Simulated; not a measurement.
# Cl2O8As2Ir4, BLYP: a self-consistent calculation at fixed positions

Program: an electronic-structure code (development build), plane waves with its own PAW datasets. The cell is a known structure type with other elements put in, then strained and with its atoms displaced. It was generated, and needn't be a real material.

## Input

Lengths are in Å, energies in eV and positions fractional. Keys for the starting density, mixing and convergence are left out.

```yaml
crystal:
  lattice:
    - [6.98985, 0.016825, -0.209136]
    - [0.016123, 6.979903, 0.02082]
    - [-0.247832, 0.015336, 4.984086]
  atoms:
    - { symbol: Cl, position: [0.237083, 0.259921, 0.831824] }
    - { symbol: Cl, position: [0.747006, 0.768471, 0.137764] }
    - { symbol: O, position: [0.426496, 0.744998, 0.670699] }
    - { symbol: O, position: [0.532996, 0.240416, 0.317252] }
    - { symbol: As, position: [0.229512, 0.794246, 0.530516] }
    - { symbol: As, position: [0.766565, 0.230766, 0.49355] }
    - { symbol: O, position: [0.06392, 0.750088, 0.730784] }
    - { symbol: O, position: [0.949961, 0.235301, 0.233377] }
    - { symbol: O, position: [0.211069, 0.55476, 0.30058] }
    - { symbol: O, position: [0.817374, 0.045339, 0.751719] }
    - { symbol: O, position: [0.812177, 0.425255, 0.697229] }
    - { symbol: O, position: [0.200538, 0.949584, 0.307415] }
    - { symbol: Ir, position: [0.009059, 0.996742, 0.003835] }
    - { symbol: Ir, position: [0.990997, 0.48684, 0.97758] }
    - { symbol: Ir, position: [0.259842, 0.263833, 0.333786] }
    - { symbol: Ir, position: [0.749066, 0.750369, 0.669216] }
kpoints:
  mp_grid: { grid: [3, 3, 4], shift: [0.5, 0.0, 0.0] }
magnetization:
  spin_polarized: false
scf:
  occupations: { method: fermi_dirac }
  lower_state_search: "off"
hamiltonian:
  pseudopotentials: { kind: paw }
  xc: blyp
basis:
  ecutwfc: 420
```

## Result

- Free energy: -64280.8474 eV per cell, -4017.5530 eV per atom (its zero depends on the PAW datasets)
- Energy extrapolated to zero smearing: -64280.6729 eV per cell
- Valence electrons: 160
- k-points at the start of the run: 19
- Spin: not polarised

Electrons near each atom are the smooth valence density's integral over a sphere (radii in Å: Cl 1.28, O 0.95, As 1.40, Ir 1.40). The spheres may overlap, only waves up to 11 Å⁻¹ are summed, and the values aren't ionic charges.

| Atom | Electrons |
|---|---|
| Cl 1 | 6.30 |
| Cl 2 | 6.29 |
| O 3 | 5.93 |
| O 4 | 5.72 |
| As 5 | 17.65 |
| As 6 | 15.47 |
| O 7 | 5.88 |
| O 8 | 5.70 |
| O 9 | 5.63 |
| O 10 | 5.89 |
| O 11 | 5.89 |
| O 12 | 6.04 |
| Ir 13 | 16.50 |
| Ir 14 | 16.11 |
| Ir 15 | 16.06 |
| Ir 16 | 15.79 |

Long-wave Fourier components of the smooth valence density, as its integral over the cell times exp(-iG·r), in electrons:

| h k l | d, Å | Re | Im |
|---|---|---|---|
| 0 1 0 | 6.980 | 5.44 | -1.76 |
| 1 0 0 | 6.971 | 40.1 | -2.20 |
| 0 0 1 | 4.974 | -14.8 | 4.21 |
| 1 1 0 | 4.945 | 2.16 | -1.23 |
| 1 -1 0 | 4.920 | 0.97 | 0.17 |
| 1 0 -1 | 4.211 | 49.0 | -0.89 |
| 0 1 1 | 4.063 | -30.9 | -2.56 |
| 0 1 -1 | 4.039 | 26.4 | 0.34 |
| 1 0 1 | 3.905 | 1.86 | 7.68 |
| 1 -1 -1 | 3.609 | 18.3 | 8.40 |
| 1 1 -1 | 3.602 | -21.1 | -1.41 |
| 0 2 0 | 3.490 | -32.1 | 8.07 |
| 2 0 0 | 3.485 | -29.2 | 3.13 |
| 1 1 1 | 3.419 | -13.4 | 0.15 |

This state isn't known to be the ground state.
